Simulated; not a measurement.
# Y2Ga2Ti2, a composed functional: a self-consistent calculation at fixed positions

Program: an electronic-structure code (development build), plane waves with its own PAW datasets. The cell is a known structure type with other elements put in, at an estimated volume. It was generated, and needn't be a real material.

## Input

Lengths are in Å, energies in eV and positions fractional. Keys for the starting density, mixing and convergence are left out.

```yaml
crystal:
  lattice:
    - [4.050932, 0.0, 0.0]
    - [0.0, 4.050932, 0.0]
    - [0.0, 0.0, 7.633641]
  atoms:
    - { symbol: "Y", position: [0.25, 0.25, 0.658] }
    - { symbol: "Y", position: [0.75, 0.75, 0.342] }
    - { symbol: Ga, position: [0.25, 0.25, 0.257] }
    - { symbol: Ga, position: [0.75, 0.75, 0.743] }
    - { symbol: Ti, position: [0.75, 0.25, 0.0] }
    - { symbol: Ti, position: [0.25, 0.75, 0.0] }
kpoints:
  mp_grid: { grid: [5, 5, 3], shift: [0.0, 0.0, 0.5] }
magnetization:
  spin_polarized: false
scf:
  occupations: { method: fermi_dirac }
  lower_state_search: "off"
hamiltonian:
  pseudopotentials: { kind: paw }
  xc: { exchange: { rpw86: 0.3, pbe: 0.7 }, correlation: lyp }
basis:
  ecutwfc: 420
```

## Result

- Free energy: -20318.1432 eV per cell, -3386.3572 eV per atom (its zero depends on the PAW datasets)
- Energy extrapolated to zero smearing: -20318.0271 eV per cell
- Valence electrons: 72
- k-points at the start of the run: 12
- Spin: not polarised

Electrons near each atom are the smooth valence density's integral over a sphere (radii in Å: Y 1.40, Ga 1.40, Ti 1.40). The spheres may overlap, only waves up to 11 Å⁻¹ are summed, and the values aren't ionic charges.

| Atom | Electrons |
|---|---|
| Y 1 | 8.90 |
| Y 2 | 8.90 |
| Ga 3 | 12.31 |
| Ga 4 | 12.31 |
| Ti 5 | 10.85 |
| Ti 6 | 10.85 |

Long-wave Fourier components of the smooth valence density, as its integral over the cell times exp(-iG·r), in electrons:

| h k l | d, Å | Re | Im |
|---|---|---|---|
| 0 0 1 | 7.634 | 10.4 | 0.00 |
| 0 0 2 | 3.817 | -8.79 | 0.00 |
| 0 1 1 | 3.578 | -9.42 | 0.00 |
| 0 1 -1 | 3.578 | 9.42 | 0.00 |
| 1 0 1 | 3.578 | -9.42 | 0.00 |
| 1 0 -1 | 3.578 | 9.42 | 0.00 |
| 1 1 0 | 2.864 | -13.8 | 0.00 |
| 1 -1 0 | 2.864 | 13.8 | 0.00 |
| 0 1 2 | 2.778 | -7.10 | 0.00 |
| 0 1 -2 | 2.778 | 7.10 | 0.00 |
| 1 0 2 | 2.778 | -7.10 | 0.00 |
| 1 0 -2 | 2.778 | 7.10 | 0.00 |
| 1 1 1 | 2.682 | 19.0 | 0.00 |
| 1 1 -1 | 2.682 | 19.0 | 0.00 |

This state isn't known to be the ground state.
